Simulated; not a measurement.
# Pr3V, PBE: a self-consistent calculation at fixed positions

Program: an electronic-structure code (development build), plane waves with its own PAW datasets. The cell is a known structure type with other elements put in, then strained and with its atoms displaced. It was generated, and needn't be a real material.

## Input

Lengths are in Å, energies in eV and positions fractional. Keys for the starting density, mixing and convergence are left out.

```yaml
crystal:
  lattice:
    - [4.863599, -0.011487, -0.003885]
    - [-0.011487, 4.858595, 0.011105]
    - [-0.003885, 0.011105, 4.861253]
  atoms:
    - { symbol: Pr, position: [0.963813, 0.48524, 0.531353] }
    - { symbol: Pr, position: [0.448558, 0.005906, 0.516772] }
    - { symbol: Pr, position: [0.500203, 0.519292, 0.028907] }
    - { symbol: V, position: [0.040399, 0.035226, 0.015146] }
kpoints:
  mp_grid: { grid: [4, 4, 4], shift: [0.5, 0.0, 0.5] }
magnetization:
  spin_polarized: false
scf:
  occupations: { method: fermi_dirac }
  lower_state_search: "off"
hamiltonian:
  pseudopotentials: { kind: paw }
  xc: pbe
basis:
  ecutwfc: 420
```

## Result

- Free energy: -23713.1777 eV per cell, -5928.2944 eV per atom (its zero depends on the PAW datasets)
- Energy extrapolated to zero smearing: -23712.6472 eV per cell
- Valence electrons: 52
- k-points at the start of the run: 32
- Spin: not polarised

Electrons near each atom are the smooth valence density's integral over a sphere (radii in Å: Pr 1.40, V 1.40). The spheres may overlap, only waves up to 11 Å⁻¹ are summed, and the values aren't ionic charges.

| Atom | Electrons |
|---|---|
| Pr 1 | 10.52 |
| Pr 2 | 10.54 |
| Pr 3 | 10.52 |
| V 4 | 11.77 |

Long-wave Fourier components of the smooth valence density, as its integral over the cell times exp(-iG·r), in electrons:

| h k l | d, Å | Re | Im |
|---|---|---|---|
| 1 0 0 | 4.864 | 1.54 | -3.60 |
| 0 0 1 | 4.861 | 1.68 | 0.08 |
| 0 1 0 | 4.859 | 1.49 | -2.49 |
| 1 -1 0 | 3.445 | 2.88 | -2.76 |
| 0 1 1 | 3.444 | 2.32 | -0.60 |
| 1 0 -1 | 3.441 | 2.42 | -2.64 |
| 1 0 1 | 3.436 | 1.84 | -0.69 |
| 1 1 0 | 3.429 | 1.98 | -8.96 |
| 0 1 -1 | 3.429 | 2.12 | -0.12 |
| 1 -1 -1 | 2.817 | 21.9 | 5.88 |
| 1 -1 1 | 2.805 | 22.6 | -0.36 |
| 1 1 1 | 2.805 | 21.2 | -4.22 |
| 1 1 -1 | 2.799 | 21.2 | 1.75 |
| 2 0 0 | 2.432 | 16.6 | 0.65 |

This state isn't known to be the ground state.
